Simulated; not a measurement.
# Si4Pd4Ir4, a composed functional: a self-consistent calculation at fixed positions

Program: an electronic-structure code (development build), plane waves with its own PAW datasets. The cell is a known structure type with other elements put in, at an estimated volume. It was generated, and needn't be a real material.

## Input

Lengths are in Å, energies in eV and positions fractional. Keys for the starting density, mixing and convergence are left out.

```yaml
crystal:
  lattice:
    - [0.0, 4.724768, 3.566605]
    - [0.0, -4.724768, 3.566605]
    - [5.457374, 0.0, -3.566605]
  atoms:
    - { symbol: Si, position: [0.698, 0.314, 0.966] }
    - { symbol: Si, position: [0.348, 0.732, 0.034] }
    - { symbol: Si, position: [0.482, 0.598, 0.534] }
    - { symbol: Si, position: [0.064, 0.948, 0.466] }
    - { symbol: Pd, position: [0.8667, 0.53984, 0.73014] }
    - { symbol: Pd, position: [0.8097, 0.13656, 0.26986] }
    - { symbol: Pd, position: [0.88656, 0.0597, 0.76986] }
    - { symbol: Pd, position: [0.28984, 0.1167, 0.23014] }
    - { symbol: Ir, position: [0.64864, 0.6168, 0.26544] }
    - { symbol: Ir, position: [0.35136, 0.3832, 0.73456] }
    - { symbol: Ir, position: [0.1332, 0.60136, 0.23456] }
    - { symbol: Ir, position: [0.3668, 0.89864, 0.76544] }
kpoints:
  mp_grid: { grid: [4, 4, 4], shift: [0.0, 0.0, 0.5] }
magnetization:
  spin_polarized: false
scf:
  occupations: { method: fermi_dirac }
  lower_state_search: "off"
hamiltonian:
  pseudopotentials: { kind: paw }
  xc: { exchange: rpbe, correlation: none }
basis:
  ecutwfc: 420
```

## Result

- Free energy: -77433.3003 eV per cell, -6452.7750 eV per atom (its zero depends on the PAW datasets)
- Energy extrapolated to zero smearing: -77433.2381 eV per cell
- Valence electrons: 156
- k-points at the start of the run: 15
- Spin: not polarised

Electrons near each atom are the smooth valence density's integral over a sphere (radii in Å: Si 1.40, Pd 1.40, Ir 1.40). The spheres may overlap, only waves up to 11 Å⁻¹ are summed, and the values aren't ionic charges.

| Atom | Electrons |
|---|---|
| Si 1 | 4.50 |
| Si 2 | 4.50 |
| Si 3 | 4.50 |
| Si 4 | 4.50 |
| Pd 5 | 17.34 |
| Pd 6 | 17.34 |
| Pd 7 | 17.34 |
| Pd 8 | 17.34 |
| Ir 9 | 16.37 |
| Ir 10 | 16.37 |
| Ir 11 | 16.37 |
| Ir 12 | 16.37 |

Long-wave Fourier components of the smooth valence density, as its integral over the cell times exp(-iG·r), in electrons:

| h k l | d, Å | Re | Im |
|---|---|---|---|
| 0 1 0 | 5.048 | -0.79 | -4.57 |
| 1 0 0 | 5.048 | 4.57 | -0.79 |
| 0 1 -1 | 5.048 | 4.57 | -0.79 |
| 1 0 -1 | 5.048 | -0.79 | -4.57 |
| 1 -1 1 | 3.572 | -6.02 | 0.00 |
| 1 -1 -1 | 3.572 | -6.02 | 0.00 |
| 0 1 1 | 3.066 | 2.31 | -1.63 |
| 1 0 1 | 3.066 | -1.63 | -2.31 |
| 0 1 -2 | 3.066 | -1.63 | -2.31 |
| 1 0 -2 | 3.066 | 2.31 | -1.63 |
| 1 1 0 | 2.986 | 2.77 | -6.28 |
| 1 1 -2 | 2.986 | 2.77 | -6.28 |
| 0 2 -1 | 2.847 | 43.6 | -17.8 |
| 2 0 -1 | 2.847 | 43.6 | -17.8 |

This state isn't known to be the ground state.
